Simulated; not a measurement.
# PtF2, a composed functional: a self-consistent calculation at fixed positions

Program: an electronic-structure code (development build), plane waves with its own PAW datasets. The cell is a known structure type with other elements put in, at an estimated volume. It was generated, and needn't be a real material.

## Input

Lengths are in Å, energies in eV and positions fractional. Keys for the starting density, mixing and convergence are left out.

```yaml
crystal:
  lattice:
    - [0.0, 2.644347, 2.644347]
    - [2.644347, 0.0, 2.644347]
    - [2.644347, 2.644347, 0.0]
  atoms:
    - { symbol: Pt, position: [0.0, 0.0, 0.0] }
    - { symbol: F, position: [0.25, 0.25, 0.25] }
    - { symbol: F, position: [0.75, 0.75, 0.75] }
kpoints:
  mp_grid: { grid: [6, 6, 6], shift: [0.0, 0.0, 0.0] }
magnetization:
  spin_polarized: false
scf:
  occupations: { method: methfessel_paxton, width: 0.0131 }
  lower_state_search: "off"
hamiltonian:
  pseudopotentials: { kind: paw }
  xc: { exchange: r2scan, correlation: pbe }
basis:
  ecutwfc: 500
```

## Result

- Free energy: -14149.8714 eV per cell, -4716.6238 eV per atom (its zero depends on the PAW datasets)
- Energy extrapolated to zero smearing: -14149.8713 eV per cell
- Valence electrons: 32
- k-points at the start of the run: 16
- Spin: not polarised

Electrons near each atom are the smooth valence density's integral over a sphere (radii in Å: Pt 1.40, F 0.96). The spheres may overlap, only waves up to 11 Å⁻¹ are summed, and the values aren't ionic charges.

| Atom | Electrons |
|---|---|
| Pt 1 | 16.54 |
| F 2 | 6.70 |
| F 3 | 6.70 |

Long-wave Fourier components of the smooth valence density, as its integral over the cell times exp(-iG·r), in electrons:

| h k l | d, Å | Re | Im |
|---|---|---|---|
| 0 0 1 | 3.053 | 11.0 | 0.00 |
| 0 1 0 | 3.053 | 11.0 | 0.00 |
| 1 0 0 | 3.053 | 11.0 | 0.00 |
| 1 1 1 | 3.053 | 11.0 | 0.00 |
| 0 1 1 | 2.644 | -0.52 | 0.00 |
| 1 0 1 | 2.644 | -0.52 | 0.00 |
| 1 1 0 | 2.644 | -0.52 | 0.00 |
| 0 1 -1 | 1.870 | 13.1 | 0.00 |
| 1 0 -1 | 1.870 | 13.1 | 0.00 |
| 1 1 2 | 1.870 | 13.1 | 0.00 |
| 1 2 1 | 1.870 | 13.1 | 0.00 |
| 1 -1 0 | 1.870 | 13.1 | 0.00 |
| 2 1 1 | 1.870 | 13.1 | 0.00 |
| 0 1 2 | 1.595 | 4.05 | 0.00 |

This state isn't known to be the ground state.
